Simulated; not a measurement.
# Mg2Sb2Co, PBE with spin-orbit coupling: a self-consistent calculation at fixed positions

Program: an electronic-structure code (development build), plane waves with its own PAW datasets. The cell is a known structure type with other elements put in, then strained and with its atoms displaced. It was generated, and needn't be a real material.

## Input

Lengths are in Å, energies in eV and positions fractional. Keys for the starting density, mixing and convergence are left out.

```yaml
crystal:
  lattice:
    - [4.23221, 0.041207, -0.007202]
    - [-2.080419, 3.678514, -0.01553]
    - [-0.011849, -0.036342, 7.094223]
  atoms:
    - { symbol: Mg, position: [0.334417, 0.672788, 0.64377] }
    - { symbol: Mg, position: [0.652589, 0.381864, 0.322451] }
    - { symbol: Sb, position: [0.656907, 0.271795, 0.799268] }
    - { symbol: Sb, position: [0.368139, 0.688944, 0.287286] }
    - { symbol: Co, position: [0.99947, 0.947456, 0.987461], spin: 3, spin_axis: [-0.00167, -0.00512, 0.99999] }
kpoints:
  mp_grid: { grid: [5, 5, 3], shift: [0.5, 0.0, 0.0] }
magnetization:
  noncollinear: true
  spin_orbit: true
scf:
  occupations: { method: fermi_dirac }
hamiltonian:
  pseudopotentials: { kind: paw_fr }
  xc: pbe
basis:
  ecutwfc: 420
```

## Result

- Free energy: -21944.8515 eV per cell, -4388.9703 eV per atom (its zero depends on the PAW datasets)
- Energy extrapolated to zero smearing: -21944.7828 eV per cell
- Valence electrons: 67
- k-points at the start of the run: 75
- Spin: spinor wavefunctions
- Total spin moment of the cell: about (1.4, 1.4, 0.4) μB

Electrons near each atom are the smooth valence density's integral over a sphere (radii in Å: Mg 1.40, Sb 1.40, Co 1.39). The spheres may overlap, only waves up to 11 Å⁻¹ are summed, and the values aren't ionic charges. The spin moments are the program's own, under a smooth weight round each atom that overlaps its neighbours', so an atom can show some of a neighbour's spin and they needn't add up to the total.

| Atom | Electrons | Spin moment (x, y, z), μB |
|---|---|---|
| Mg 1 | 9.22 | 0.02, 0.03, 0.01 |
| Mg 2 | 9.51 | 0.01, 0.01, 0.00 |
| Sb 3 | 13.28 | 0.01, 0.01, 0.00 |
| Sb 4 | 13.56 | 0.02, 0.02, 0.01 |
| Co 5 | 16.07 | 1.17, 1.22, 0.36 |

Long-wave Fourier components of the smooth valence density, as its integral over the cell times exp(-iG·r), in electrons:

| h k l | d, Å | Re | Im |
|---|---|---|---|
| 0 0 1 | 7.094 | 7.19 | -0.08 |
| 1 0 0 | 3.704 | -7.43 | 0.68 |
| 0 1 0 | 3.698 | -1.59 | 5.47 |
| 1 -1 0 | 3.643 | -4.25 | -2.92 |
| 0 0 2 | 3.547 | -10.4 | 11.3 |
| 1 0 -1 | 3.294 | 21.3 | 2.17 |
| 0 1 -1 | 3.293 | 9.49 | -8.04 |
| 1 0 1 | 3.273 | 13.0 | 8.60 |
| 0 1 1 | 3.266 | 24.9 | 2.92 |
| 1 -1 1 | 3.244 | 17.2 | -12.8 |
| 1 -1 -1 | 3.237 | 10.6 | -4.72 |
| 0 1 -2 | 2.573 | 8.12 | 5.96 |
| 1 0 -2 | 2.572 | 33.5 | 0.61 |
| 1 0 2 | 2.552 | 11.6 | -4.85 |

This state isn't known to be the ground state.
